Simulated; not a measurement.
# La4Co4Si3, r2SCAN: a self-consistent calculation at fixed positions

Program: an electronic-structure code (development build), plane waves with its own PAW datasets. The cell is a crystal's, with a point defect. It was generated, and needn't be a real material.

## Input

Lengths are in Å, energies in eV and positions fractional. Keys for the starting density, mixing and convergence are left out.

```yaml
crystal:
  lattice:
    - [7.233439, 0.009576, 0.058766]
    - [0.005799, 4.460657, 0.012935]
    - [0.060649, 0.022044, 7.530702]
  atoms:
    - { symbol: La, position: [0.995619, 0.236657, 0.691372] }
    - { symbol: La, position: [0.523369, 0.740445, 0.195078] }
    - { symbol: La, position: [0.491679, 0.243831, 0.81728] }
    - { symbol: La, position: [0.999732, 0.741448, 0.295137] }
    - { symbol: Co, position: [0.149514, 0.250719, 0.058414] }
    - { symbol: Co, position: [0.343148, 0.750903, 0.565232] }
    - { symbol: Co, position: [0.647859, 0.254746, 0.438378] }
    - { symbol: Co, position: [0.854074, 0.762995, 0.937457] }
    - { symbol: Si, position: [0.304928, 0.257105, 0.392654] }
    - { symbol: Si, position: [0.194792, 0.74748, 0.897212] }
    - { symbol: Si, position: [0.69852, 0.750746, 0.612717] }
kpoints:
  mp_grid: { grid: [3, 4, 3], shift: [0.5, 0.5, 0.0] }
magnetization:
  spin_polarized: false
scf:
  occupations: { method: fermi_dirac }
  lower_state_search: "off"
hamiltonian:
  pseudopotentials: { kind: paw }
  xc: r2scan
basis:
  ecutwfc: 500
```

## Result

- Free energy: -47503.5504 eV per cell, -4318.5046 eV per atom (its zero depends on the PAW datasets)
- Energy extrapolated to zero smearing: -47503.3510 eV per cell
- Valence electrons: 124
- k-points at the start of the run: 18
- Spin: not polarised

Electrons near each atom are the smooth valence density's integral over a sphere (radii in Å: La 1.40, Co 1.39, Si 1.40). The spheres may overlap, only waves up to 11 Å⁻¹ are summed, and the values aren't ionic charges.

| Atom | Electrons |
|---|---|
| La 1 | 8.26 |
| La 2 | 8.27 |
| La 3 | 8.26 |
| La 4 | 8.22 |
| Co 5 | 16.45 |
| Co 6 | 16.48 |
| Co 7 | 16.49 |
| Co 8 | 16.44 |
| Si 9 | 3.29 |
| Si 10 | 3.35 |
| Si 11 | 3.28 |

Long-wave Fourier components of the smooth valence density, as its integral over the cell times exp(-iG·r), in electrons:

| h k l | d, Å | Re | Im |
|---|---|---|---|
| 0 0 1 | 7.530 | -1.26 | 2.32 |
| 1 0 0 | 7.233 | -0.12 | -2.71 |
| 1 0 1 | 5.259 | 25.2 | -0.88 |
| 1 0 -1 | 5.175 | 24.9 | -2.75 |
| 0 1 0 | 4.461 | 0.72 | 2.20 |
| 0 1 1 | 3.848 | -2.43 | 3.48 |
| 0 1 -1 | 3.828 | 5.01 | -0.48 |
| 1 1 0 | 3.801 | -0.97 | 2.21 |
| 1 -1 0 | 3.792 | 3.30 | -0.92 |
| 0 0 2 | 3.765 | 24.1 | 1.72 |
| 2 0 0 | 3.616 | -0.36 | -1.90 |
| 1 1 1 | 3.412 | -36.8 | 3.61 |
| 1 -1 1 | 3.392 | 36.5 | -0.61 |
| 1 -1 -1 | 3.382 | 38.5 | 1.77 |

This state isn't known to be the ground state.
